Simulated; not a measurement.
# Tl2Ti2P2S10, a composed functional: a self-consistent calculation at fixed positions

Program: an electronic-structure code (development build), plane waves with its own PAW datasets. The cell is a slab in vacuum. It was generated, and needn't be a real material.

## Input

Lengths are in Å, energies in eV and positions fractional. Keys for the starting density, mixing and convergence are left out.

```yaml
crystal:
  lattice:
    - [6.120638, 0.0, 0.0]
    - [1.186347, 8.783832, 0.0]
    - [0.0, 0.0, 23.31431082]
  atoms:
    - { symbol: Tl, position: [0.748209, 0.453821, 0.47931065] }
    - { symbol: Tl, position: [0.313651, 0.289421, 0.57532351] }
    - { symbol: Ti, position: [0.533351, 0.919543, 0.45395448] }
    - { symbol: Ti, position: [0.56671, 0.808733, 0.59053884] }
    - { symbol: P, position: [0.295089, 0.219813, 0.4054285] }
    - { symbol: P, position: [0.800387, 0.493316, 0.63541706] }
    - { symbol: S, position: [0.588228, 0.142203, 0.39277626] }
    - { symbol: S, position: [0.404423, 0.851989, 0.36458294] }
    - { symbol: S, position: [0.72079, 0.997502, 0.53917842] }
    - { symbol: S, position: [0.358942, 0.736002, 0.50801535] }
    - { symbol: S, position: [0.185413, 0.087676, 0.47499576] }
    - { symbol: S, position: [0.877538, 0.617765, 0.58358606] }
    - { symbol: S, position: [0.875962, 0.760051, 0.42385772] }
    - { symbol: S, position: [0.230079, 0.962199, 0.6209253] }
    - { symbol: S, position: [0.232325, 0.442827, 0.43621346] }
    - { symbol: S, position: [0.859607, 0.277144, 0.60789427] }
kpoints:
  mp_grid: { grid: [3, 2, 1], shift: [0.5, 0.5, 0.0] }
magnetization:
  spin_polarized: false
scf:
  occupations: { method: gaussian, width: 0.2942 }
  lower_state_search: "off"
hamiltonian:
  pseudopotentials: { kind: paw }
  xc: { exchange: { rpbe: 0.82, slater: 0.18 }, correlation: lda }
efield:
  axis: 3
  dipole_correction: true
  amplitude: 0.197
basis:
  ecutwfc: 420
```

## Result

- Free energy: -38652.9105 eV per cell, -2415.8069 eV per atom (its zero depends on the PAW datasets)
- Energy extrapolated to zero smearing: -38652.6671 eV per cell
- Valence electrons: 120
- k-points at the start of the run: 3
- Spin: not polarised

Electrons near each atom are the smooth valence density's integral over a sphere (radii in Å: Tl 1.40, Ti 1.40, P 1.39, S 1.32). The spheres may overlap, only waves up to 11 Å⁻¹ are summed, and the values aren't ionic charges.

| Atom | Electrons |
|---|---|
| Tl 1 | 11.16 |
| Tl 2 | 11.16 |
| Ti 3 | 11.03 |
| Ti 4 | 10.87 |
| P 5 | 5.32 |
| P 6 | 5.47 |
| S 7 | 5.64 |
| S 8 | 5.06 |
| S 9 | 5.29 |
| S 10 | 5.26 |
| S 11 | 5.35 |
| S 12 | 5.91 |
| S 13 | 5.03 |
| S 14 | 5.11 |
| S 15 | 5.30 |
| S 16 | 5.42 |

Long-wave Fourier components of the smooth valence density, as its integral over the cell times exp(-iG·r), in electrons:

| h k l | d, Å | Re | Im |
|---|---|---|---|
| 0 0 1 | 23.314 | -104 | 6.39 |
| 0 0 2 | 11.657 | 62.7 | -8.89 |
| 0 1 0 | 8.784 | 7.99 | 2.38 |
| 0 1 1 | 8.220 | -5.18 | -7.05 |
| 0 1 -1 | 8.220 | -7.17 | 3.16 |
| 0 0 3 | 7.771 | -17.6 | 5.83 |
| 0 1 2 | 7.015 | 0.77 | 7.86 |
| 0 1 -2 | 7.015 | 2.80 | -5.58 |
| 1 0 0 | 6.066 | -22.5 | 4.24 |
| 1 0 1 | 5.870 | 16.2 | 0.43 |
| 1 0 -1 | 5.870 | 23.3 | -8.90 |
| 0 0 4 | 5.829 | -13.8 | 1.59 |
| 0 1 3 | 5.820 | 3.04 | -5.07 |
| 0 1 -3 | 5.820 | 2.58 | 3.41 |

This state isn't known to be the ground state.
